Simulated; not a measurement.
# KAuF6, Hartree-Fock: a self-consistent calculation at fixed positions

Program: an electronic-structure code (development build), plane waves with its own PAW datasets. The cell is strained, with displaced atoms. It was generated, and needn't be a real material.

## Input

Lengths are in Å, energies in eV and positions fractional. Keys for the starting density, mixing and convergence are left out.

```yaml
crystal:
  lattice:
    - [3.983364, 2.295064, 2.637843]
    - [-3.83705, 2.259276, 2.444702]
    - [0.042164, -4.420623, 2.422604]
  atoms:
    - { symbol: K, position: [0.484077, 0.489032, 0.512457] }
    - { symbol: Au, position: [0.977512, 0.027676, 0.031633] }
    - { symbol: F, position: [0.31526, 0.288946, 0.950261] }
    - { symbol: F, position: [0.928868, 0.276188, 0.235494] }
    - { symbol: F, position: [0.281249, 0.921168, 0.280548] }
    - { symbol: F, position: [0.048129, 0.716942, 0.714739] }
    - { symbol: F, position: [0.732257, 0.715823, 0.041713] }
    - { symbol: F, position: [0.729329, 0.024294, 0.737793] }
kpoints:
  mp_grid: { grid: [2, 3, 3], shift: [0, 0, 0] }
magnetization:
  spin_polarized: false
scf:
  occupations: { method: fermi_dirac }
hamiltonian:
  pseudopotentials: { kind: paw }
  xc: hf
basis:
  ecutwfc: 420
```

## Result

The hybrid ran on the mesh above. Its free energy and density were then corrected to a 4×4×4 mesh, by adding the change that a PBE run showed between the two meshes.

- Free energy: -19325.0758 eV per cell, -2415.6345 eV per atom (its zero depends on the PAW datasets)
- Valence electrons: 70
- k-points at the start of the run: 10
- Spin: not polarised

Electrons near each atom are the smooth valence density's integral over a sphere (radii in Å: K 1.40, Au 1.40, F 0.96). The spheres may overlap, only waves up to 11 Å⁻¹ are summed, and the values aren't ionic charges.

| Atom | Electrons |
|---|---|
| K 1 | 7.79 |
| Au 2 | 19.08 |
| F 3 | 6.70 |
| F 4 | 7.23 |
| F 5 | 6.72 |
| F 6 | 6.76 |
| F 7 | 6.72 |
| F 8 | 6.80 |

Long-wave Fourier components of the smooth valence density, as the integral over the cell of the density times exp(-iG·r), in electrons:

| h k l | d, Å | Re | Im |
|---|---|---|---|
| 1 0 0 | 5.183 | 14.7 | 2.57 |
| 0 1 0 | 4.944 | 14.6 | -0.78 |
| 0 0 1 | 4.908 | 17.6 | -1.92 |
| 1 -1 0 | 3.906 | 18.8 | 3.26 |
| 1 0 -1 | 3.889 | 19.2 | 7.10 |
| 0 1 -1 | 3.862 | 20.0 | -1.40 |
| 1 1 0 | 3.320 | 11.4 | 2.82 |
| 1 0 1 | 3.309 | 10.2 | 1.26 |
| 0 1 1 | 3.197 | 8.22 | -6.18 |
| 1 1 -1 | 3.097 | 19.7 | 3.62 |
| 1 -1 1 | 3.097 | 17.8 | 4.85 |
| 1 -1 -1 | 3.017 | 16.3 | 2.86 |
| 2 0 0 | 2.592 | 3.04 | 7.95 |
| 1 1 1 | 2.498 | -23.7 | -4.40 |

This state isn't known to be the ground state.
